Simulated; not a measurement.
# Si4Ce4, PBE: a self-consistent calculation at fixed positions

Program: an electronic-structure code (development build), plane waves with its own PAW datasets. The cell is strained, with displaced atoms. It was generated, and needn't be a real material.

## Input

Lengths are in Å, energies in eV and positions fractional. Keys for the starting density, mixing and convergence are left out.

```yaml
crystal:
  lattice:
    - [8.351913, 0.112522, -0.118208]
    - [0.053619, 4.127055, -0.01276]
    - [-0.084765, -0.019201, 6.087971]
  atoms:
    - { symbol: Si, position: [0.033596, 0.264624, 0.631078] }
    - { symbol: Si, position: [0.461583, 0.755978, 0.119949] }
    - { symbol: Si, position: [0.531472, 0.242648, 0.882373] }
    - { symbol: Si, position: [0.963083, 0.747067, 0.37493] }
    - { symbol: Ce, position: [0.183794, 0.253382, 0.112414] }
    - { symbol: Ce, position: [0.324481, 0.746469, 0.617876] }
    - { symbol: Ce, position: [0.679081, 0.243761, 0.384071] }
    - { symbol: Ce, position: [0.825823, 0.770926, 0.883793] }
kpoints:
  mp_grid: { grid: [2, 4, 3], shift: [0.5, 0.0, 0.5] }
magnetization:
  spin_polarized: false
scf:
  occupations: { method: fermi_dirac }
  lower_state_search: "off"
hamiltonian:
  pseudopotentials: { kind: paw }
  xc: pbe
basis:
  ecutwfc: 420
```

## Result

- Free energy: -28850.5204 eV per cell, -3606.3150 eV per atom (its zero depends on the PAW datasets)
- Energy extrapolated to zero smearing: -28850.0197 eV per cell
- Valence electrons: 64
- k-points at the start of the run: 12
- Spin: not polarised

Electrons near each atom are the smooth valence density's integral over a sphere (radii in Å: Si 1.40, Ce 1.40). The spheres may overlap, only waves up to 11 Å⁻¹ are summed, and the values aren't ionic charges.

| Atom | Electrons |
|---|---|
| Si 1 | 3.22 |
| Si 2 | 3.25 |
| Si 3 | 3.25 |
| Si 4 | 3.21 |
| Ce 5 | 9.29 |
| Ce 6 | 9.28 |
| Ce 7 | 9.28 |
| Ce 8 | 9.28 |

Long-wave Fourier components of the smooth valence density, as its integral over the cell times exp(-iG·r), in electrons:

| h k l | d, Å | Re | Im |
|---|---|---|---|
| 1 0 0 | 8.347 | -0.20 | -0.25 |
| 0 0 1 | 6.086 | 0.46 | 0.30 |
| 1 0 -1 | 4.984 | 3.27 | -0.84 |
| 1 0 1 | 4.854 | 3.66 | -0.23 |
| 2 0 0 | 4.174 | -9.79 | 0.99 |
| 0 1 0 | 4.126 | 0.84 | -0.05 |
| 1 1 0 | 3.738 | -0.11 | 1.43 |
| 1 -1 0 | 3.661 | -0.07 | 0.99 |
| 2 0 -1 | 3.488 | 9.88 | -0.28 |
| 0 1 -1 | 3.424 | 11.0 | -0.41 |
| 0 1 1 | 3.406 | -9.78 | 0.11 |
| 2 0 1 | 3.398 | -9.77 | 0.66 |
| 1 1 -1 | 3.211 | -12.4 | 0.24 |
| 1 1 1 | 3.160 | -12.2 | 0.73 |

This state isn't known to be the ground state.
